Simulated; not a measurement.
# Cu2La2Se2O2, r2SCAN +U: a self-consistent calculation at fixed positions

Program: an electronic-structure code (development build), plane waves with its own PAW datasets. The cell is strained, with displaced atoms. It was generated, and needn't be a real material.

## Input

Lengths are in Å, energies in eV and positions fractional. Keys for the starting density, mixing and convergence are left out.

```yaml
crystal:
  lattice:
    - [3.915448, 0.032413, 0.058027]
    - [0.032413, 4.059426, 0.021599]
    - [0.125518, 0.046721, 9.18479]
  atoms:
    - { symbol: Cu, position: [0.269456, 0.694288, 0.504672] }
    - { symbol: Cu, position: [0.776195, 0.229392, 0.496741] }
    - { symbol: La, position: [0.27593, 0.175732, 0.135958] }
    - { symbol: La, position: [0.728922, 0.774117, 0.855645] }
    - { symbol: Se, position: [0.29643, 0.279788, 0.649665] }
    - { symbol: Se, position: [0.750023, 0.719584, 0.312937] }
    - { symbol: O, position: [0.209411, 0.783282, 0.971753] }
    - { symbol: O, position: [0.748352, 0.316162, 0.9991] }
kpoints:
  mp_grid: { grid: [5, 5, 2], shift: [0.5, 0.0, 0.0] }
magnetization:
  spin_polarized: true
scf:
  occupations: { method: fermi_dirac }
hamiltonian:
  pseudopotentials: { kind: paw }
  xc: r2scan
  hubbard: { projectors: atomic, sites: [{ species: Cu, l: d, u_eff: 3.91 }] }
basis:
  ecutwfc: 500
```

## Result

- Free energy: -37896.0118 eV per cell, -4737.0015 eV per atom (its zero depends on the PAW datasets)
- Energy extrapolated to zero smearing: -37896.0118 eV per cell
- Valence electrons: 104
- k-points at the start of the run: 26
- Spin: collinear, with every site's spin moment under 0.01 μB

Electrons near each atom are the smooth valence density's integral over a sphere (radii in Å: Cu 1.40, La 1.40, Se 1.40, O 0.95). The spheres may overlap, only waves up to 11 Å⁻¹ are summed, and the values aren't ionic charges.

| Atom | Electrons |
|---|---|
| Cu 1 | 18.72 |
| Cu 2 | 18.57 |
| La 3 | 8.28 |
| La 4 | 8.37 |
| Se 5 | 15.40 |
| Se 6 | 15.18 |
| O 7 | 5.80 |
| O 8 | 5.74 |

Long-wave Fourier components of the smooth valence density, as its integral over the cell times exp(-iG·r), in electrons:

| h k l | d, Å | Re | Im |
|---|---|---|---|
| 0 0 1 | 9.182 | -27.7 | -0.20 |
| 0 0 2 | 4.591 | 28.0 | -1.70 |
| 0 1 0 | 4.059 | -5.73 | 0.05 |
| 1 0 0 | 3.914 | -3.41 | 0.68 |
| 0 1 1 | 3.726 | 18.2 | 2.76 |
| 0 1 -1 | 3.699 | -4.71 | 4.57 |
| 1 0 1 | 3.638 | 15.9 | -0.32 |
| 1 0 -1 | 3.564 | -12.6 | 4.92 |
| 0 0 3 | 3.061 | -7.27 | 9.99 |
| 0 1 2 | 3.056 | -28.3 | -5.70 |
| 0 1 -2 | 3.026 | 23.2 | -5.53 |
| 1 0 2 | 3.021 | -22.8 | -0.85 |
| 1 0 -2 | 2.938 | 27.7 | -8.14 |
| 1 1 0 | 2.840 | 9.81 | 3.04 |

This state isn't known to be the ground state.
